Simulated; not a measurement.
# Li4Sn2Cu2, a composed functional: a self-consistent calculation at fixed positions

Program: an electronic-structure code (development build), plane waves with its own PAW datasets. The cell is a slab in vacuum. It was generated, and needn't be a real material.

## Input

Lengths are in Å, energies in eV and positions fractional. Keys for the starting density, mixing and convergence are left out.

```yaml
crystal:
  lattice:
    - [4.372412, 0.0, 0.0]
    - [-2.078602, -7.124693, 0.0]
    - [0.0, 0.0, 20.47250671]
  atoms:
    - { symbol: Li, position: [0.668531, 0.227062, 0.46696896] }
    - { symbol: Li, position: [0.958418, 0.776842, 0.55805958] }
    - { symbol: Sn, position: [0.021197, 0.958703, 0.41519097] }
    - { symbol: Sn, position: [0.307925, 0.486788, 0.50524858] }
    - { symbol: Cu, position: [0.851264, 0.602679, 0.43389836] }
    - { symbol: Cu, position: [0.186767, 0.142507, 0.52977965] }
    - { symbol: Li, position: [0.514354, 0.847549, 0.48582517] }
    - { symbol: Li, position: [0.789448, 0.39529, 0.58480903] }
kpoints:
  mp_grid: { grid: [4, 3, 1], shift: [0.0, 0.0, 0.0] }
magnetization:
  spin_polarized: false
scf:
  occupations: { method: fermi_dirac }
  lower_state_search: "off"
hamiltonian:
  pseudopotentials: { kind: paw }
  xc:
    exchange: { pbe: { weight: 1.0, kappa: 0.503, mu: 0.1421 } }
    correlation: { pbe: { weight: 1.0, beta: 0.0412 } }
efield:
  axis: 3
  dipole_correction: true
basis:
  ecutwfc: 420
```

## Result

- Free energy: -25932.3942 eV per cell, -3241.5493 eV per atom (its zero depends on the PAW datasets)
- Energy extrapolated to zero smearing: -25932.3157 eV per cell
- Valence electrons: 78
- k-points at the start of the run: 7
- Spin: not polarised

Electrons near each atom are the smooth valence density's integral over a sphere (radii in Å: Li 1.40, Sn 1.40, Cu 1.40). The spheres may overlap, only waves up to 11 Å⁻¹ are summed, and the values aren't ionic charges.

| Atom | Electrons |
|---|---|
| Li 1 | 2.72 |
| Li 2 | 2.51 |
| Sn 3 | 12.23 |
| Sn 4 | 12.35 |
| Cu 5 | 18.32 |
| Cu 6 | 18.42 |
| Li 7 | 2.84 |
| Li 8 | 2.51 |

Long-wave Fourier components of the smooth valence density, as its integral over the cell times exp(-iG·r), in electrons:

| h k l | d, Å | Re | Im |
|---|---|---|---|
| 0 0 1 | 20.473 | -72.6 | -9.05 |
| 0 0 2 | 10.236 | 58.2 | 15.0 |
| 0 1 0 | 7.125 | -3.17 | -0.52 |
| 0 0 3 | 6.824 | -38.9 | -15.8 |
| 0 1 1 | 6.729 | 11.7 | 1.89 |
| 0 1 -1 | 6.729 | -4.61 | 1.22 |
| 0 1 2 | 5.848 | -19.1 | -6.07 |
| 0 1 -2 | 5.848 | 10.3 | -2.56 |
| 0 0 4 | 5.118 | 19.4 | 11.6 |
| 0 1 3 | 4.928 | 23.3 | 12.6 |
| 0 1 -3 | 4.928 | -13.4 | 3.31 |
| 1 0 0 | 4.197 | 21.8 | -8.44 |
| 1 -1 0 | 4.162 | 25.9 | -17.5 |
| 0 1 4 | 4.157 | -23.4 | -19.7 |

This state isn't known to be the ground state.
